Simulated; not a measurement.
# SbMg2Li2Si2, a composed functional: a self-consistent calculation at fixed positions

Program: an electronic-structure code (development build), plane waves with its own PAW datasets. The cell is a known structure type with other elements put in, at an estimated volume. It was generated, and needn't be a real material.

## Input

Lengths are in Å, energies in eV and positions fractional. Keys for the starting density, mixing and convergence are left out.

```yaml
crystal:
  lattice:
    - [2.223815, 3.851757, 0.0]
    - [-2.223815, 3.851757, 0.0]
    - [-2.223815, 1.283916, 8.436703]
  atoms:
    - { symbol: Sb, position: [0.0, 0.0, 0.0] }
    - { symbol: Mg, position: [0.86439, 0.27122, 0.59317] }
    - { symbol: Mg, position: [0.13561, 0.72878, 0.40683] }
    - { symbol: Li, position: [0.42941, 0.14118, 0.28823] }
    - { symbol: Li, position: [0.57059, 0.85882, 0.71177] }
    - { symbol: Si, position: [0.7579, 0.4842, 0.2737] }
    - { symbol: Si, position: [0.2421, 0.5158, 0.7263] }
kpoints:
  mp_grid: { grid: [3, 3, 1], shift: [0, 0, 0] }
magnetization:
  spin_polarized: false
scf:
  occupations: { method: fermi_dirac, width: 0.0214 }
hamiltonian:
  pseudopotentials: { kind: paw }
  xc: { preset: r2scan0, exx: 0.158 }
basis:
  ecutwfc: 500
```

## Result

The hybrid ran on the mesh above. Its free energy and density were then corrected to a 5×5×2 mesh, by adding the change that an r2SCAN run showed between the two meshes.

- Free energy: -12038.6686 eV per cell, -1719.8098 eV per atom (its zero depends on the PAW datasets)
- Valence electrons: 49
- k-points at the start of the run: 4
- Spin: not polarised

Electrons near each atom are the smooth valence density's integral over a sphere (radii in Å: Sb 1.40, Mg 1.40, Li 1.40, Si 1.40). The spheres may overlap, only waves up to 11 Å⁻¹ are summed, and the values aren't ionic charges.

| Atom | Electrons |
|---|---|
| Sb 1 | 12.76 |
| Mg 2 | 9.00 |
| Mg 3 | 9.00 |
| Li 4 | 2.84 |
| Li 5 | 2.84 |
| Si 6 | 3.14 |
| Si 7 | 3.14 |

Long-wave Fourier components of the smooth valence density, as its integral over the cell times exp(-iG·r), in electrons:

| h k l | d, Å | Re | Im |
|---|---|---|---|
| 0 0 1 | 8.437 | -4.18 | 0.00 |
| 0 0 2 | 4.218 | 9.31 | 0.00 |
| 0 1 1 | 3.808 | 17.1 | 0.00 |
| 1 1 0 | 3.808 | 17.1 | 0.00 |
| 1 0 0 | 3.808 | 17.1 | 0.00 |
| 0 1 0 | 3.685 | 7.28 | 0.00 |
| 1 0 -1 | 3.685 | 7.34 | 0.00 |
| 1 1 1 | 3.685 | 7.34 | 0.00 |
| 1 1 -1 | 3.290 | -2.83 | 0.00 |
| 0 1 2 | 3.290 | -2.87 | 0.00 |
| 1 0 1 | 3.290 | -2.83 | 0.00 |
| 0 1 -1 | 3.065 | 5.58 | 0.00 |
| 1 0 -2 | 3.065 | 5.59 | 0.00 |
| 1 1 2 | 3.065 | 5.59 | 0.00 |

This state isn't known to be the ground state.
